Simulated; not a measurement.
# Li3LaBi2, r2SCAN: a self-consistent calculation at fixed positions

Program: an electronic-structure code (development build), plane waves with its own PAW datasets. The cell is a slab in vacuum. It was generated, and needn't be a real material.

## Input

Lengths are in Å, energies in eV and positions fractional. Keys for the starting density, mixing and convergence are left out.

```yaml
crystal:
  lattice:
    - [7.566401, 0.0, 0.0]
    - [0.163399, -4.635046, 0.0]
    - [0.0, 0.0, 20.07256801]
  atoms:
    - { symbol: Li, position: [0.668509, 0.284362, 0.5765365] }
    - { symbol: Li, position: [0.355946, 0.2175, 0.42346351] }
    - { symbol: Li, position: [0.503241, 0.706891, 0.49739975] }
    - { symbol: La, position: [0.032705, 0.748818, 0.48644375] }
    - { symbol: Bi, position: [0.227693, 0.256699, 0.56509675] }
    - { symbol: Bi, position: [0.738892, 0.2563, 0.42650768] }
kpoints:
  mp_grid: { grid: [3, 4, 1], shift: [0.5, 0.0, 0.0] }
magnetization:
  spin_polarized: false
scf:
  occupations: { method: fermi_dirac }
  lower_state_search: "off"
hamiltonian:
  pseudopotentials: { kind: paw }
  xc: r2scan
efield:
  axis: 3
  dipole_correction: true
basis:
  ecutwfc: 500
```

## Result

- Free energy: -31702.9927 eV per cell, -5283.8321 eV per atom (its zero depends on the PAW datasets)
- Energy extrapolated to zero smearing: -31702.9331 eV per cell
- Valence electrons: 50
- k-points at the start of the run: 7
- Spin: not polarised

Electrons near each atom are the smooth valence density's integral over a sphere (radii in Å: Li 1.40, La 1.40, Bi 1.40). The spheres may overlap, only waves up to 11 Å⁻¹ are summed, and the values aren't ionic charges.

| Atom | Electrons |
|---|---|
| Li 1 | 2.31 |
| Li 2 | 2.45 |
| Li 3 | 2.43 |
| La 4 | 8.14 |
| Bi 5 | 12.93 |
| Bi 6 | 12.88 |

Long-wave Fourier components of the smooth valence density, as its integral over the cell times exp(-iG·r), in electrons:

| h k l | d, Å | Re | Im |
|---|---|---|---|
| 0 0 1 | 20.073 | -45.6 | -1.67 |
| 0 0 2 | 10.036 | 33.8 | 2.72 |
| 1 0 0 | 7.562 | 4.21 | -1.52 |
| 1 0 1 | 7.076 | 5.04 | 2.45 |
| 1 0 -1 | 7.076 | -13.6 | 1.12 |
| 0 0 3 | 6.691 | -18.6 | -2.83 |
| 1 0 2 | 6.039 | -11.6 | -3.49 |
| 1 0 -2 | 6.039 | 20.5 | -1.37 |
| 0 0 4 | 5.018 | 4.01 | 2.16 |
| 1 0 3 | 5.011 | 14.0 | 4.12 |
| 1 0 -3 | 5.011 | -23.1 | 2.05 |
| 0 1 0 | 4.635 | -1.62 | -18.1 |
| 0 1 1 | 4.516 | 1.52 | 15.1 |
| 0 1 -1 | 4.516 | 1.50 | 15.8 |

This state isn't known to be the ground state.
